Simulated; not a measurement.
# Rh4Te8, PBE: a self-consistent calculation at fixed positions

Program: an electronic-structure code (development build), plane waves with its own PAW datasets. The cell is a slab in vacuum. It was generated, and needn't be a real material.

## Input

Lengths are in Å, energies in eV and positions fractional. Keys for the starting density, mixing and convergence are left out.

```yaml
crystal:
  lattice:
    - [6.577541, 0.0, 0.0]
    - [0.159706, -6.456292, 0.0]
    - [0.0, 0.0, 24.35836152]
  atoms:
    - { symbol: Rh, position: [0.001172, 0.001102, 0.38388401] }
    - { symbol: Rh, position: [0.492002, 0.99478, 0.51765402] }
    - { symbol: Rh, position: [0.991306, 0.497645, 0.51913949] }
    - { symbol: Rh, position: [0.492681, 0.496436, 0.38380759] }
    - { symbol: Te, position: [0.360671, 0.361913, 0.48096082] }
    - { symbol: Te, position: [0.858983, 0.632188, 0.42288286] }
    - { symbol: Te, position: [0.616683, 0.133199, 0.61619242] }
    - { symbol: Te, position: [0.137601, 0.854393, 0.55717282] }
    - { symbol: Te, position: [0.625041, 0.619956, 0.55943821] }
    - { symbol: Te, position: [0.126743, 0.347538, 0.61536951] }
    - { symbol: Te, position: [0.368085, 0.850462, 0.42477706] }
    - { symbol: Te, position: [0.855719, 0.139585, 0.48208396] }
kpoints:
  mp_grid: { grid: [3, 3, 1], shift: [0.5, 0.0, 0.0] }
magnetization:
  spin_polarized: false
scf:
  occupations: { method: fermi_dirac }
hamiltonian:
  pseudopotentials: { kind: paw }
  xc: pbe
basis:
  ecutwfc: 420
efield:
  axis: 3
  dipole_correction: true
```

## Result

- Free energy: -81449.0456 eV per cell, -6787.4205 eV per atom (its zero depends on the PAW datasets)
- Energy extrapolated to zero smearing: -81448.8879 eV per cell
- Valence electrons: 196
- k-points at the start of the run: 5
- Spin: not polarised

Electrons near each atom are the smooth valence density's integral over a sphere (radii in Å: Rh 1.40, Te 1.40). The spheres may overlap, only waves up to 11 Å⁻¹ are summed, and the values aren't ionic charges.

| Atom | Electrons |
|---|---|
| Rh 1 | 15.95 |
| Rh 2 | 16.34 |
| Rh 3 | 16.34 |
| Rh 4 | 16.03 |
| Te 5 | 14.05 |
| Te 6 | 14.02 |
| Te 7 | 13.93 |
| Te 8 | 13.99 |
| Te 9 | 13.98 |
| Te 10 | 13.93 |
| Te 11 | 14.07 |
| Te 12 | 14.03 |

Long-wave Fourier components of the smooth valence density, as its integral over the cell times exp(-iG·r), in electrons:

| h k l | d, Å | Re | Im |
|---|---|---|---|
| 0 0 1 | 24.358 | -171 | -4.41 |
| 0 0 2 | 12.179 | 110 | 6.30 |
| 0 0 3 | 8.120 | -39.4 | -4.11 |
| 1 0 0 | 6.575 | -2.33 | -1.34 |
| 0 1 0 | 6.456 | -1.61 | -1.09 |
| 1 0 1 | 6.348 | 2.29 | 0.65 |
| 1 0 -1 | 6.348 | 1.73 | 1.56 |
| 0 1 1 | 6.241 | 15.7 | -0.09 |
| 0 1 -1 | 6.241 | -12.6 | -1.61 |
| 0 0 4 | 6.090 | -11.1 | -2.06 |
| 1 0 2 | 5.786 | -1.76 | 0.00 |
| 1 0 -2 | 5.786 | -0.67 | -1.06 |
| 0 1 2 | 5.704 | -20.9 | 3.52 |
| 0 1 -2 | 5.704 | 18.0 | 5.38 |

This state isn't known to be the ground state.
